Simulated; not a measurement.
# MoKRb2F6, PBE: a self-consistent calculation at fixed positions

Program: an electronic-structure code (development build), plane waves with its own PAW datasets. The cell matches entry 1527539 of the Crystallography Open Database, at 1.013 times its volume per atom.

## Input

Lengths are in Å, energies in eV and positions fractional. Keys for the starting density, mixing and convergence are left out.

```yaml
crystal:
  lattice:
    - [0.0, 4.474726, 4.474726]
    - [4.474726, 0.0, 4.474726]
    - [4.474726, 4.474726, 0.0]
  atoms:
    - { symbol: Mo, position: [0.0, 0.0, 0.0] }
    - { symbol: K, position: [0.5, 0.5, 0.5] }
    - { symbol: Rb, position: [0.25, 0.25, 0.25] }
    - { symbol: Rb, position: [0.75, 0.75, 0.75] }
    - { symbol: F, position: [0.773, 0.227, 0.227] }
    - { symbol: F, position: [0.227, 0.773, 0.227] }
    - { symbol: F, position: [0.227, 0.773, 0.773] }
    - { symbol: F, position: [0.773, 0.227, 0.773] }
    - { symbol: F, position: [0.227, 0.227, 0.773] }
    - { symbol: F, position: [0.773, 0.773, 0.227] }
kpoints:
  mp_grid: { grid: [4, 4, 4], shift: [0.0, 0.0, 0.0] }
magnetization:
  spin_polarized: false
scf:
  occupations: { method: fermi_dirac }
  lower_state_search: "off"
hamiltonian:
  pseudopotentials: { kind: paw }
  xc: pbe
basis:
  ecutwfc: 420
```

## Result

- Free energy: -17886.8527 eV per cell, -1788.6853 eV per atom (its zero depends on the PAW datasets)
- Energy extrapolated to zero smearing: -17886.6498 eV per cell
- Valence electrons: 83
- k-points at the start of the run: 8
- Spin: not polarised

Electrons near each atom are the smooth valence density's integral over a sphere (radii in Å: Mo 1.40, K 1.40, Rb 1.40, F 0.96). The spheres may overlap, only waves up to 11 Å⁻¹ are summed, and the values aren't ionic charges.

| Atom | Electrons |
|---|---|
| Mo 1 | 12.97 |
| K 2 | 7.98 |
| Rb 3 | 7.45 |
| Rb 4 | 7.45 |
| F 5 | 6.72 |
| F 6 | 6.72 |
| F 7 | 6.72 |
| F 8 | 6.72 |
| F 9 | 6.72 |
| F 10 | 6.72 |

Long-wave Fourier components of the smooth valence density, as its integral over the cell times exp(-iG·r), in electrons:

| h k l | d, Å | Re | Im |
|---|---|---|---|
| 0 0 1 | 5.167 | 9.55 | 0.00 |
| 0 1 0 | 5.167 | 9.55 | 0.00 |
| 1 0 0 | 5.167 | 9.55 | 0.00 |
| 1 1 1 | 5.167 | 9.55 | 0.00 |
| 0 1 1 | 4.475 | 18.2 | 0.00 |
| 1 0 1 | 4.475 | 18.2 | 0.00 |
| 1 1 0 | 4.475 | 18.2 | 0.00 |
| 0 1 -1 | 3.164 | 11.9 | 0.00 |
| 1 0 -1 | 3.164 | 11.9 | 0.00 |
| 1 1 2 | 3.164 | 11.9 | 0.00 |
| 1 -1 0 | 3.164 | 11.9 | 0.00 |
| 1 2 1 | 3.164 | 11.9 | 0.00 |
| 2 1 1 | 3.164 | 11.9 | 0.00 |
| 1 1 -1 | 2.698 | 0.90 | 0.00 |

This state isn't known to be the ground state.
